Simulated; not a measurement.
# Cs2PdC2, PBEsol: a self-consistent calculation at fixed positions

Program: an electronic-structure code (development build), plane waves with its own PAW datasets. The cell is strained, with displaced atoms. It was generated, and needn't be a real material.

## Input

Lengths are in Å, energies in eV and positions fractional. Keys for the starting density, mixing and convergence are left out.

```yaml
crystal:
  lattice:
    - [2.773239, 4.776901, 0.034066]
    - [-2.979843, 4.896183, 0.058154]
    - [-0.022691, 0.050157, 5.337464]
  atoms:
    - { symbol: Cs, position: [0.340706, 0.330302, 0.268903] }
    - { symbol: Cs, position: [0.663922, 0.647045, 0.733113] }
    - { symbol: Pd, position: [0.978916, 0.009891, 0.000185] }
    - { symbol: C, position: [0.004929, 0.019231, 0.393614] }
    - { symbol: C, position: [0.989265, 0.997282, 0.605285] }
kpoints:
  mp_grid: { grid: [4, 4, 4], shift: [0.5, 0.0, 0.5] }
magnetization:
  spin_polarized: false
scf:
  occupations: { method: fermi_dirac }
  lower_state_search: "off"
hamiltonian:
  pseudopotentials: { kind: paw }
  xc: pbesol
basis:
  ecutwfc: 420
```

## Result

- Free energy: -18570.3344 eV per cell, -3714.0669 eV per atom (its zero depends on the PAW datasets)
- Energy extrapolated to zero smearing: -18570.3344 eV per cell
- Valence electrons: 44
- k-points at the start of the run: 32
- Spin: not polarised

Electrons near each atom are the smooth valence density's integral over a sphere (radii in Å: Cs 1.40, Pd 1.40, C 1.06). The spheres may overlap, only waves up to 11 Å⁻¹ are summed, and the values aren't ionic charges.

| Atom | Electrons |
|---|---|
| Cs 1 | 6.69 |
| Cs 2 | 6.68 |
| Pd 3 | 17.37 |
| C 4 | 4.53 |
| C 5 | 4.52 |

Long-wave Fourier components of the smooth valence density, as its integral over the cell times exp(-iG·r), in electrons:

| h k l | d, Å | Re | Im |
|---|---|---|---|
| 0 0 1 | 5.337 | 8.85 | -0.03 |
| 0 1 0 | 5.035 | 15.9 | -1.77 |
| 1 0 0 | 4.852 | 15.9 | 2.22 |
| 1 1 0 | 4.833 | 17.1 | 0.57 |
| 0 1 1 | 3.693 | 2.10 | -1.03 |
| 0 1 -1 | 3.632 | 16.5 | -0.02 |
| 1 1 1 | 3.616 | 16.2 | 1.45 |
| 1 0 1 | 3.595 | 2.06 | 1.76 |
| 1 0 -1 | 3.585 | 16.2 | 1.65 |
| 1 1 -1 | 3.549 | 2.30 | 0.66 |
| 1 -1 0 | 2.874 | 20.8 | 2.02 |
| 1 2 0 | 2.862 | 20.7 | 0.38 |
| 2 1 0 | 2.762 | 19.6 | 2.32 |
| 0 0 2 | 2.668 | 7.20 | 0.04 |

This state isn't known to be the ground state.
